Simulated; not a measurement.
# Ti4Zr6Ga6, PBE: a self-consistent calculation at fixed positions

Program: an electronic-structure code (development build), plane waves with its own PAW datasets. The cell is strained, with displaced atoms. It was generated, and needn't be a real material.

## Input

Lengths are in Å, energies in eV and positions fractional. Keys for the starting density, mixing and convergence are left out.

```yaml
crystal:
  lattice:
    - [7.997139, 0.156417, -0.161961]
    - [-3.863109, 6.812238, 0.095704]
    - [-0.112644, 0.011825, 5.609181]
  atoms:
    - { symbol: Ti, position: [0.330045, 0.660883, 0.996582] }
    - { symbol: Ti, position: [0.661433, 0.333395, 0.502967] }
    - { symbol: Ti, position: [0.662387, 0.331613, 0.006528] }
    - { symbol: Ti, position: [0.342031, 0.666919, 0.502238] }
    - { symbol: Zr, position: [0.241469, 0.996019, 0.24502] }
    - { symbol: Zr, position: [0.241109, 0.239843, 0.764196] }
    - { symbol: Zr, position: [0.003838, 0.245984, 0.25173] }
    - { symbol: Zr, position: [0.756091, 0.988357, 0.757069] }
    - { symbol: Zr, position: [0.773263, 0.768675, 0.255682] }
    - { symbol: Zr, position: [0.00051, 0.762621, 0.755974] }
    - { symbol: Ga, position: [0.610946, 0.001554, 0.25689] }
    - { symbol: Ga, position: [0.616682, 0.618228, 0.74785] }
    - { symbol: Ga, position: [0.005921, 0.609985, 0.245367] }
    - { symbol: Ga, position: [0.393123, 0.008553, 0.745711] }
    - { symbol: Ga, position: [0.391036, 0.390988, 0.260292] }
    - { symbol: Ga, position: [0.000921, 0.39295, 0.754646] }
kpoints:
  mp_grid: { grid: [3, 3, 3], shift: [0.5, 0.5, 0.0] }
magnetization:
  spin_polarized: false
scf:
  occupations: { method: fermi_dirac }
  lower_state_search: "off"
hamiltonian:
  pseudopotentials: { kind: paw }
  xc: pbe
basis:
  ecutwfc: 420
```

## Result

- Free energy: -57807.4489 eV per cell, -3612.9656 eV per atom (its zero depends on the PAW datasets)
- Energy extrapolated to zero smearing: -57807.2019 eV per cell
- Valence electrons: 198
- k-points at the start of the run: 14
- Spin: not polarised

Electrons near each atom are the smooth valence density's integral over a sphere (radii in Å: Ti 1.40, Zr 1.40, Ga 1.40). The spheres may overlap, only waves up to 11 Å⁻¹ are summed, and the values aren't ionic charges.

| Atom | Electrons |
|---|---|
| Ti 1 | 10.74 |
| Ti 2 | 10.75 |
| Ti 3 | 10.74 |
| Ti 4 | 10.75 |
| Zr 5 | 9.97 |
| Zr 6 | 10.00 |
| Zr 7 | 9.93 |
| Zr 8 | 10.00 |
| Zr 9 | 9.99 |
| Zr 10 | 9.96 |
| Ga 11 | 12.29 |
| Ga 12 | 12.36 |
| Ga 13 | 12.32 |
| Ga 14 | 12.32 |
| Ga 15 | 12.31 |
| Ga 16 | 12.28 |

Long-wave Fourier components of the smooth valence density, as its integral over the cell times exp(-iG·r), in electrons:

| h k l | d, Å | Re | Im |
|---|---|---|---|
| 1 0 0 | 7.031 | -11.6 | -0.34 |
| 0 1 0 | 6.886 | -11.0 | 0.62 |
| 1 -1 0 | 6.795 | -10.2 | -0.33 |
| 0 0 1 | 5.606 | 0.44 | 0.13 |
| 1 0 -1 | 4.455 | 3.35 | -0.27 |
| 1 -1 -1 | 4.405 | -0.63 | -1.78 |
| 0 1 1 | 4.359 | -1.13 | -0.29 |
| 0 1 -1 | 4.336 | 0.84 | -0.63 |
| 1 0 1 | 4.315 | 2.19 | -1.84 |
| 1 -1 1 | 4.247 | -0.75 | 0.81 |
| 1 1 0 | 4.050 | -8.47 | 2.84 |
| 2 -1 0 | 3.994 | -6.17 | 1.37 |
| 1 -2 0 | 3.914 | -4.09 | -2.66 |
| 2 0 0 | 3.515 | -1.96 | -0.70 |

This state isn't known to be the ground state.
